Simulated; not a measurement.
# IrTl2Br6, a composed functional: a self-consistent calculation at fixed positions

Program: an electronic-structure code (development build), plane waves with its own PAW datasets. The cell is a known structure type with other elements put in, then strained and with its atoms displaced. It was generated, and needn't be a real material.

## Input

Lengths are in Å, energies in eV and positions fractional. Keys for the starting density, mixing and convergence are left out.

```yaml
crystal:
  lattice:
    - [0.038423, 5.009487, 4.889802]
    - [4.978963, -0.038671, 4.966896]
    - [5.039001, 5.146619, -0.098709]
  atoms:
    - { symbol: Ir, position: [0.011839, 0.023438, 0.992255] }
    - { symbol: Tl, position: [0.254738, 0.231826, 0.241302] }
    - { symbol: Tl, position: [0.76099, 0.741259, 0.731719] }
    - { symbol: Br, position: [0.76373, 0.226087, 0.233382] }
    - { symbol: Br, position: [0.253008, 0.77037, 0.227237] }
    - { symbol: Br, position: [0.234906, 0.76186, 0.767194] }
    - { symbol: Br, position: [0.783279, 0.213874, 0.772525] }
    - { symbol: Br, position: [0.255469, 0.238267, 0.76041] }
    - { symbol: Br, position: [0.762316, 0.739174, 0.262632] }
kpoints:
  mp_grid: { grid: [3, 3, 3], shift: [0.0, 0.0, 0.0] }
magnetization:
  spin_polarized: false
scf:
  occupations: { method: tetrahedron }
  lower_state_search: "off"
hamiltonian:
  pseudopotentials: { kind: paw }
  xc: { exchange: { b88: 0.7, slater: 0.3 }, correlation: vwn5 }
basis:
  ecutwfc: 420
```

## Result

- Free energy: -51610.8148 eV per cell, -5734.5350 eV per atom (its zero depends on the PAW datasets)
- Valence electrons: 85
- k-points at the start of the run: 14
- Spin: not polarised

Electrons near each atom are the smooth valence density's integral over a sphere (radii in Å: Ir 1.40, Tl 1.40, Br 1.40). The spheres may overlap, only waves up to 11 Å⁻¹ are summed, and the values aren't ionic charges.

| Atom | Electrons |
|---|---|
| Ir 1 | 16.45 |
| Tl 2 | 11.12 |
| Tl 3 | 11.12 |
| Br 4 | 6.34 |
| Br 5 | 6.17 |
| Br 6 | 6.17 |
| Br 7 | 6.28 |
| Br 8 | 6.26 |
| Br 9 | 6.07 |

Long-wave Fourier components of the smooth valence density, as its integral over the cell times exp(-iG·r), in electrons:

| h k l | d, Å | Re | Im |
|---|---|---|---|
| 0 0 1 | 5.910 | 16.6 | 0.61 |
| 0 1 0 | 5.817 | 18.1 | -1.77 |
| 1 1 1 | 5.758 | 16.2 | -2.43 |
| 1 0 0 | 5.701 | 17.0 | -1.21 |
| 1 0 1 | 5.094 | 4.16 | -1.22 |
| 0 1 1 | 4.989 | 4.34 | -4.58 |
| 1 1 0 | 4.975 | 3.48 | -4.12 |
| 0 1 -1 | 3.623 | 20.3 | -3.44 |
| 1 1 2 | 3.599 | 19.9 | 1.09 |
| 1 -1 0 | 3.530 | 20.2 | -0.82 |
| 1 0 -1 | 3.530 | 19.7 | -4.55 |
| 1 2 1 | 3.516 | 19.1 | -1.14 |
| 2 1 1 | 3.499 | 19.6 | 0.77 |
| 1 0 2 | 3.107 | 9.08 | 0.59 |

This state isn't known to be the ground state.
